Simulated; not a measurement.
# Cl12K4Mn2Be, a composed functional +U: a self-consistent calculation at fixed positions

Program: an electronic-structure code (development build), plane waves with its own PAW datasets. The cell is a crystal's, with a point defect. It was generated, and needn't be a real material.

## Input

Lengths are in Å, energies in eV and positions fractional. Keys for the starting density, mixing and convergence are left out.

```yaml
crystal:
  lattice:
    - [-4.851416, 9.849258, 4.946106]
    - [4.923833, 0.073762, 4.871]
    - [4.948158, 4.948282, 0.049436]
  atoms:
    - { symbol: Cl, position: [0.380414, 0.609888, 0.237577] }
    - { symbol: Cl, position: [0.885162, 0.119749, 0.241896] }
    - { symbol: Cl, position: [0.117304, 0.877787, 0.23711] }
    - { symbol: Cl, position: [0.614451, 0.37943, 0.238017] }
    - { symbol: Cl, position: [0.118954, 0.875596, 0.763174] }
    - { symbol: Cl, position: [0.622391, 0.382211, 0.760996] }
    - { symbol: Cl, position: [0.379317, 0.612242, 0.768608] }
    - { symbol: Cl, position: [0.887622, 0.121789, 0.754287] }
    - { symbol: Cl, position: [0.117639, 0.348811, 0.763436] }
    - { symbol: Cl, position: [0.61451, 0.849811, 0.768469] }
    - { symbol: Cl, position: [0.381377, 0.1486, 0.237184] }
    - { symbol: Cl, position: [0.882067, 0.648953, 0.228189] }
    - { symbol: K, position: [0.125313, 0.374319, 0.24382] }
    - { symbol: K, position: [0.629016, 0.871793, 0.254325] }
    - { symbol: K, position: [0.377178, 0.127452, 0.747755] }
    - { symbol: K, position: [0.872174, 0.62612, 0.749688] }
    - { symbol: Mn, position: [0.002214, 0.005073, 0.992089], spin: 4.5 }
    - { symbol: Mn, position: [0.497278, 0.498818, 0.001312], spin: 4.5 }
    - { symbol: Be, position: [0.734109, 0.238464, 0.475222] }
kpoints:
  mp_grid: { grid: [2, 3, 3], shift: [0.0, 0.5, 0.5] }
magnetization:
  spin_polarized: true
scf:
  occupations: { method: gaussian, width: 0.1125 }
hamiltonian:
  pseudopotentials: { kind: paw }
  xc: { exchange: b88, correlation: lda }
  hubbard:
    projectors: all-electron-ortho-atomic
    sites: [{ species: Mn, l: d, u_eff: 4.94 }]
basis:
  ecutwfc: 420
```

## Result

- Free energy: -27450.7329 eV per cell, -1444.7754 eV per atom (its zero depends on the PAW datasets)
- Energy extrapolated to zero smearing: -27450.7173 eV per cell
- Valence electrons: 152
- k-points at the start of the run: 10
- Spin: collinear
- Total spin moment of the cell: about 8.0 μB

Electrons near each atom are the smooth valence density's integral over a sphere (radii in Å: Cl 1.28, K 1.40, Mn 1.40, Be 1.31). The spheres may overlap, only waves up to 11 Å⁻¹ are summed, and the values aren't ionic charges. The spin moments are the program's own, from other spheres that don't overlap.

| Atom | Electrons | Spin moment, μB |
|---|---|---|
| Cl 1 | 6.28 | -0.07 |
| Cl 2 | 6.29 | 0.00 |
| Cl 3 | 6.24 | -0.10 |
| Cl 4 | 6.32 | 0.01 |
| Cl 5 | 6.26 | -0.07 |
| Cl 6 | 6.29 | -0.01 |
| Cl 7 | 6.27 | -0.06 |
| Cl 8 | 6.30 | -0.03 |
| Cl 9 | 6.27 | -0.09 |
| Cl 10 | 6.32 | -0.01 |
| Cl 11 | 6.26 | -0.10 |
| Cl 12 | 6.29 | -0.03 |
| K 13 | 7.80 | 0.00 |
| K 14 | 7.80 | 0.00 |
| K 15 | 7.80 | 0.00 |
| K 16 | 7.80 | 0.00 |
| Mn 17 | 14.49 | 3.81 |
| Mn 18 | 14.55 | 3.91 |
| Be 19 | 1.05 | 0.08 |

Long-wave Fourier components of the smooth valence density, as its integral over the cell times exp(-iG·r), in electrons:

| h k l | d, Å | Re | Im |
|---|---|---|---|
| 1 0 0 | 11.328 | 0.14 | 0.88 |
| 0 1 1 | 5.958 | -1.21 | 1.94 |
| 1 0 1 | 5.914 | 0.30 | -1.34 |
| 0 1 0 | 5.847 | -0.71 | -1.88 |
| 1 1 1 | 5.719 | 31.4 | 0.12 |
| 2 0 0 | 5.664 | 31.2 | -0.08 |
| 0 0 1 | 5.643 | 30.8 | 0.42 |
| 1 -1 0 | 5.606 | 32.1 | 0.23 |
| 1 -1 -1 | 4.918 | 20.7 | 0.20 |
| 2 0 1 | 4.917 | 20.8 | 0.74 |
| 1 1 0 | 4.864 | 20.9 | 0.32 |
| 2 1 1 | 4.538 | -0.57 | -0.73 |
| 1 0 -1 | 4.481 | 0.10 | -2.34 |
| 2 -1 0 | 4.473 | 0.22 | -0.56 |

This state isn't known to be the ground state.
